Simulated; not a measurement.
# KFe2As2, a composed functional: a self-consistent calculation at fixed positions

Program: an electronic-structure code (development build), plane waves with its own PAW datasets. The cell is a known structure type with other elements put in, then strained and with its atoms displaced. It was generated, and needn't be a real material.

## Input

Lengths are in Å, energies in eV and positions fractional. Keys for the starting density, mixing and convergence are left out.

```yaml
crystal:
  lattice:
    - [-2.808742, 2.882541, -0.007118]
    - [0.083715, 2.950299, 6.450687]
    - [2.817004, 2.890861, 0.061832]
  atoms:
    - { symbol: K, position: [0.988561, 0.981676, 0.045311] }
    - { symbol: Fe, position: [0.739404, 0.501488, 0.266757] }
    - { symbol: Fe, position: [0.262417, 0.481767, 0.783209] }
    - { symbol: As, position: [0.663433, 0.694461, 0.667902] }
    - { symbol: As, position: [0.382139, 0.290647, 0.333215] }
kpoints:
  mp_grid: { grid: [5, 3, 5], shift: [0.5, 0.5, 0.5] }
magnetization:
  spin_polarized: false
scf:
  occupations: { method: fermi_dirac, width: 0.0283 }
  lower_state_search: "off"
hamiltonian:
  pseudopotentials: { kind: paw }
  xc: { exchange: r2scan, correlation: pbe }
basis:
  ecutwfc: 500
```

## Result

- Free energy: -20240.9708 eV per cell, -4048.1942 eV per atom (its zero depends on the PAW datasets)
- Energy extrapolated to zero smearing: -20240.9632 eV per cell
- Valence electrons: 71
- k-points at the start of the run: 38
- Spin: not polarised

Electrons near each atom are the smooth valence density's integral over a sphere (radii in Å: K 1.40, Fe 1.40, As 1.40). The spheres may overlap, only waves up to 11 Å⁻¹ are summed, and the values aren't ionic charges.

| Atom | Electrons |
|---|---|
| K 1 | 7.86 |
| Fe 2 | 15.78 |
| Fe 3 | 15.83 |
| As 4 | 14.30 |
| As 5 | 14.37 |

Long-wave Fourier components of the smooth valence density, as its integral over the cell times exp(-iG·r), in electrons:

| h k l | d, Å | Re | Im |
|---|---|---|---|
| 0 1 0 | 6.421 | -29.9 | -1.05 |
| 0 1 1 | 3.883 | -9.57 | -1.75 |
| 1 0 0 | 3.844 | -10.4 | 2.55 |
| 1 1 0 | 3.835 | -6.44 | 2.37 |
| 0 0 1 | 3.814 | -4.33 | -1.87 |
| 0 2 0 | 3.211 | 11.3 | 2.07 |
| 0 2 1 | 2.982 | 21.4 | 1.43 |
| 1 -1 0 | 2.938 | 26.0 | -3.85 |
| 1 2 0 | 2.926 | 24.8 | 0.63 |
| 0 1 -1 | 2.891 | 21.1 | 2.31 |
| 1 1 1 | 2.886 | 2.17 | 0.02 |
| 1 0 -1 | 2.812 | 1.53 | -4.37 |
| 1 2 1 | 2.652 | 21.3 | -0.91 |
| 1 0 1 | 2.614 | 18.4 | -3.37 |

This state isn't known to be the ground state.
